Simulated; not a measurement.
# MnBr2, a composed functional: a self-consistent calculation at fixed positions

Program: an electronic-structure code (development build), plane waves with its own PAW datasets. The cell is a slab in vacuum. It was generated, and needn't be a real material.

## Input

Lengths are in Å, energies in eV and positions fractional. Keys for the starting density, mixing and convergence are left out.

```yaml
crystal:
  lattice:
    - [6.335011, 0.0, 0.0]
    - [0.065893, -3.868561, 0.0]
    - [0.0, 0.0, 19.24739716]
  atoms:
    - { symbol: Mn, position: [0.013152, 0.769116, 0.50777775] }
    - { symbol: Br, position: [0.239103, 0.225001, 0.55838185] }
    - { symbol: Br, position: [0.73794, 0.240615, 0.44161815] }
kpoints:
  mp_grid: { grid: [3, 5, 1], shift: [0.5, 0.5, 0.0] }
magnetization:
  spin_polarized: false
scf:
  occupations: { method: fermi_dirac }
  lower_state_search: "off"
hamiltonian:
  pseudopotentials: { kind: paw }
  xc: { exchange: slater, correlation: pbe }
efield:
  axis: 3
  dipole_correction: true
basis:
  ecutwfc: 420
```

## Result

- Free energy: -9118.8476 eV per cell, -3039.6159 eV per atom (its zero depends on the PAW datasets)
- Energy extrapolated to zero smearing: -9118.6190 eV per cell
- Valence electrons: 29
- k-points at the start of the run: 8
- Spin: not polarised

Electrons near each atom are the smooth valence density's integral over a sphere (radii in Å: Mn 1.40, Br 1.40). The spheres may overlap, only waves up to 11 Å⁻¹ are summed, and the values aren't ionic charges.

| Atom | Electrons |
|---|---|
| Mn 1 | 13.81 |
| Br 2 | 5.96 |
| Br 3 | 5.89 |

Long-wave Fourier components of the smooth valence density, as its integral over the cell times exp(-iG·r), in electrons:

| h k l | d, Å | Re | Im |
|---|---|---|---|
| 0 0 1 | 19.247 | -27.6 | 0.70 |
| 0 0 2 | 9.624 | 23.8 | -1.36 |
| 0 0 3 | 6.416 | -18.6 | 1.94 |
| 1 0 0 | 6.334 | 13.4 | -1.06 |
| 1 0 1 | 6.017 | -9.15 | 1.99 |
| 1 0 -1 | 6.017 | -17.3 | 0.11 |
| 1 0 2 | 5.291 | 5.64 | -2.80 |
| 1 0 -2 | 5.291 | 20.0 | 0.75 |
| 0 0 4 | 4.812 | 13.5 | -2.44 |
| 1 0 3 | 4.508 | -3.58 | 3.41 |
| 1 0 -3 | 4.508 | -20.7 | -1.43 |
| 0 1 0 | 3.869 | 2.32 | 3.42 |
| 0 0 5 | 3.849 | -9.35 | 2.83 |
| 1 0 4 | 3.832 | 3.11 | -3.80 |

This state isn't known to be the ground state.
